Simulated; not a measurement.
# F6TiAg, a composed functional: a self-consistent calculation at fixed positions

Program: an electronic-structure code (development build), plane waves with its own PAW datasets. The cell matches entry 1509334 of the Crystallography Open Database, at 1.003 times its volume per atom.

## Input

Lengths are in Å, energies in eV and positions fractional. Keys for the starting density, mixing and convergence are left out.

```yaml
crystal:
  lattice:
    - [5.16438716, 0.0, 0.0]
    - [-2.46233176, 4.54071735, 0.0]
    - [-0.12588694, -2.99957815, 4.8215259]
  atoms:
    - { symbol: F, position: [0.5802, 0.4397, 0.7236] }
    - { symbol: F, position: [0.4198, 0.5603, 0.2764] }
    - { symbol: Ti, position: [0.5, 0.0, 0.5] }
    - { symbol: F, position: [0.2685, 0.8775, 0.7277] }
    - { symbol: F, position: [0.7315, 0.1225, 0.2723] }
    - { symbol: F, position: [0.8632, 0.1258, 0.7329] }
    - { symbol: F, position: [0.1368, 0.8742, 0.2671] }
    - { symbol: Ag, position: [0.0, 0.0, 0.0] }
kpoints:
  mp_grid: { grid: [4, 5, 4], shift: [0.0, 0.5, 0.5] }
magnetization:
  spin_polarized: false
scf:
  occupations: { method: gaussian, width: 0.0395 }
hamiltonian:
  pseudopotentials: { kind: paw }
  xc: { exchange: r2scan, correlation: pbe }
basis:
  ecutwfc: 500
```

## Result

- Free energy: -14970.7195 eV per cell, -1871.3399 eV per atom (its zero depends on the PAW datasets)
- Energy extrapolated to zero smearing: -14970.7155 eV per cell
- Valence electrons: 73
- k-points at the start of the run: 40
- Spin: not polarised

Electrons near each atom are the smooth valence density's integral over a sphere (radii in Å: F 0.96, Ti 1.40, Ag 1.40). The spheres may overlap, only waves up to 11 Å⁻¹ are summed, and the values aren't ionic charges.

| Atom | Electrons |
|---|---|
| F 1 | 6.76 |
| F 2 | 6.76 |
| Ti 3 | 12.20 |
| F 4 | 6.75 |
| F 5 | 6.75 |
| F 6 | 6.75 |
| F 7 | 6.75 |
| Ag 8 | 17.81 |

Long-wave Fourier components of the smooth valence density, as the integral over the cell of the density times exp(-iG·r), in electrons:

| h k l | d, Å | Re | Im |
|---|---|---|---|
| 0 0 1 | 4.822 | 1.22 | 0.00 |
| 0 1 -1 | 4.325 | 1.29 | 0.00 |
| 1 0 0 | 4.324 | 2.06 | 0.00 |
| 1 -1 0 | 4.256 | 3.65 | 0.00 |
| 0 1 0 | 3.856 | 28.5 | 0.00 |
| 1 0 -1 | 3.855 | 26.7 | 0.00 |
| 1 -1 1 | 3.764 | 27.3 | 0.00 |
| 0 1 -2 | 2.821 | 14.3 | 0.00 |
| 1 0 1 | 2.821 | 17.0 | 0.00 |
| 1 -1 -1 | 2.819 | 14.5 | 0.00 |
| 1 1 -1 | 2.642 | 5.59 | 0.00 |
| 1 -2 1 | 2.582 | 3.46 | 0.00 |
| 2 -1 0 | 2.581 | 2.16 | 0.00 |
| 0 1 1 | 2.446 | 8.18 | 0.00 |

This state isn't known to be the ground state.
